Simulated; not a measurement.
# ZnRh, r2SCAN: a self-consistent calculation at fixed positions

Program: an electronic-structure code (development build), plane waves with its own PAW datasets. The cell is a known structure type with other elements put in, at an estimated volume. It was generated, and needn't be a real material.

## Input

Lengths are in Å, energies in eV and positions fractional. Keys for the starting density, mixing and convergence are left out.

```yaml
crystal:
  lattice:
    - [0.0, 2.81627645, 2.81627645]
    - [2.81627645, 0.0, 2.81627645]
    - [2.81627645, 2.81627645, 0.0]
  atoms:
    - { symbol: Zn, position: [0.25, 0.25, 0.25] }
    - { symbol: Rh, position: [0.0, 0.0, 0.0] }
kpoints:
  mp_grid: { grid: [6, 6, 6], shift: [0.0, 0.0, 0.0] }
magnetization:
  spin_polarized: false
scf:
  occupations: { method: fermi_dirac }
  lower_state_search: "off"
hamiltonian:
  pseudopotentials: { kind: paw }
  xc: r2scan
basis:
  ecutwfc: 500
```

## Result

- Free energy: -9739.1126 eV per cell, -4869.5563 eV per atom (its zero depends on the PAW datasets)
- Energy extrapolated to zero smearing: -9739.0772 eV per cell
- Valence electrons: 29
- k-points at the start of the run: 16
- Spin: not polarised

Electrons near each atom are the smooth valence density's integral over a sphere (radii in Å: Zn 1.40, Rh 1.40). The spheres may overlap, only waves up to 11 Å⁻¹ are summed, and the values aren't ionic charges.

| Atom | Electrons |
|---|---|
| Zn 1 | 11.39 |
| Rh 2 | 16.14 |

Long-wave Fourier components of the smooth valence density, as the integral over the cell of the density times exp(-iG·r), in electrons:

| h k l | d, Å | Re | Im |
|---|---|---|---|
| 0 0 1 | 3.252 | 11.4 | -8.78 |
| 0 1 0 | 3.252 | 11.4 | -8.78 |
| 1 0 0 | 3.252 | 11.4 | -8.78 |
| 1 1 1 | 3.252 | 11.4 | 8.78 |
| 0 1 1 | 2.816 | 2.05 | 0.00 |
| 1 0 1 | 2.816 | 2.05 | 0.00 |
| 1 1 0 | 2.816 | 2.05 | 0.00 |
| 0 1 -1 | 1.991 | 13.1 | 0.00 |
| 1 0 -1 | 1.991 | 13.1 | 0.00 |
| 1 1 2 | 1.991 | 13.1 | 0.00 |
| 1 2 1 | 1.991 | 13.1 | 0.00 |
| 1 -1 0 | 1.991 | 13.1 | 0.00 |
| 2 1 1 | 1.991 | 13.1 | 0.00 |
| 0 1 2 | 1.698 | 5.04 | 5.49 |

This state isn't known to be the ground state.
